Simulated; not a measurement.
# Zn6As4, a composed functional: a self-consistent calculation at fixed positions

Program: an electronic-structure code (development build), plane waves with its own PAW datasets. The cell is a known structure type with other elements put in, then strained and with its atoms displaced. It was generated, and needn't be a real material.

## Input

Lengths are in Å, energies in eV and positions fractional. Keys for the starting density, mixing and convergence are left out.

```yaml
crystal:
  lattice:
    - [5.81006, 0.043693, 0.036694]
    - [0.043693, 5.735993, 0.082091]
    - [0.036694, 0.082091, 5.583937]
  atoms:
    - { symbol: Zn, position: [0.988332, 0.502506, 0.496875] }
    - { symbol: Zn, position: [0.999907, 0.505372, 0.996611] }
    - { symbol: Zn, position: [0.492828, 0.998284, 0.505452] }
    - { symbol: Zn, position: [0.000628, 0.008178, 0.490291] }
    - { symbol: Zn, position: [0.502921, 0.992821, 0.000352] }
    - { symbol: Zn, position: [0.510777, 0.509529, 0.004843] }
    - { symbol: As, position: [0.254652, 0.248356, 0.253018] }
    - { symbol: As, position: [0.253095, 0.750814, 0.743078] }
    - { symbol: As, position: [0.759007, 0.739252, 0.253579] }
    - { symbol: As, position: [0.749391, 0.252007, 0.749659] }
kpoints:
  mp_grid: { grid: [3, 3, 3], shift: [0.0, 0.0, 0.0] }
magnetization:
  spin_polarized: false
scf:
  occupations: { method: tetrahedron }
  lower_state_search: "off"
hamiltonian:
  pseudopotentials: { kind: paw }
  xc:
    exchange: { pbe: { weight: 1.0, kappa: 1.102, mu: 0.2592 } }
    correlation: { pbe: { weight: 1.0, beta: 0.0777 } }
basis:
  ecutwfc: 420
```

## Result

- Free energy: -39531.9814 eV per cell, -3953.1981 eV per atom (its zero depends on the PAW datasets)
- Valence electrons: 132
- k-points at the start of the run: 14
- Spin: not polarised

Electrons near each atom are the smooth valence density's integral over a sphere (radii in Å: Zn 1.40, As 1.40). The spheres may overlap, only waves up to 11 Å⁻¹ are summed, and the values aren't ionic charges.

| Atom | Electrons |
|---|---|
| Zn 1 | 11.46 |
| Zn 2 | 11.40 |
| Zn 3 | 11.41 |
| Zn 4 | 11.39 |
| Zn 5 | 11.36 |
| Zn 6 | 11.38 |
| As 7 | 14.36 |
| As 8 | 14.35 |
| As 9 | 14.39 |
| As 10 | 14.32 |

Long-wave Fourier components of the smooth valence density, as its integral over the cell times exp(-iG·r), in electrons:

| h k l | d, Å | Re | Im |
|---|---|---|---|
| 1 0 0 | 5.809 | 0.06 | 1.16 |
| 0 1 0 | 5.734 | -0.85 | 1.17 |
| 0 0 1 | 5.582 | -1.13 | -0.60 |
| 1 1 0 | 4.111 | -19.2 | -3.13 |
| 0 1 1 | 4.059 | -19.1 | 1.64 |
| 1 -1 0 | 4.051 | -19.1 | -2.52 |
| 1 0 1 | 4.050 | -19.0 | -0.14 |
| 1 0 -1 | 4.000 | -19.0 | 2.24 |
| 0 1 -1 | 3.943 | -18.8 | 0.45 |
| 1 1 1 | 3.358 | 0.27 | 42.6 |
| 1 -1 -1 | 3.297 | 1.76 | 44.7 |
| 1 1 -1 | 3.265 | -0.49 | -41.0 |
| 1 -1 1 | 3.260 | -1.66 | -42.7 |
| 2 0 0 | 2.905 | 9.97 | 2.50 |

This state isn't known to be the ground state.
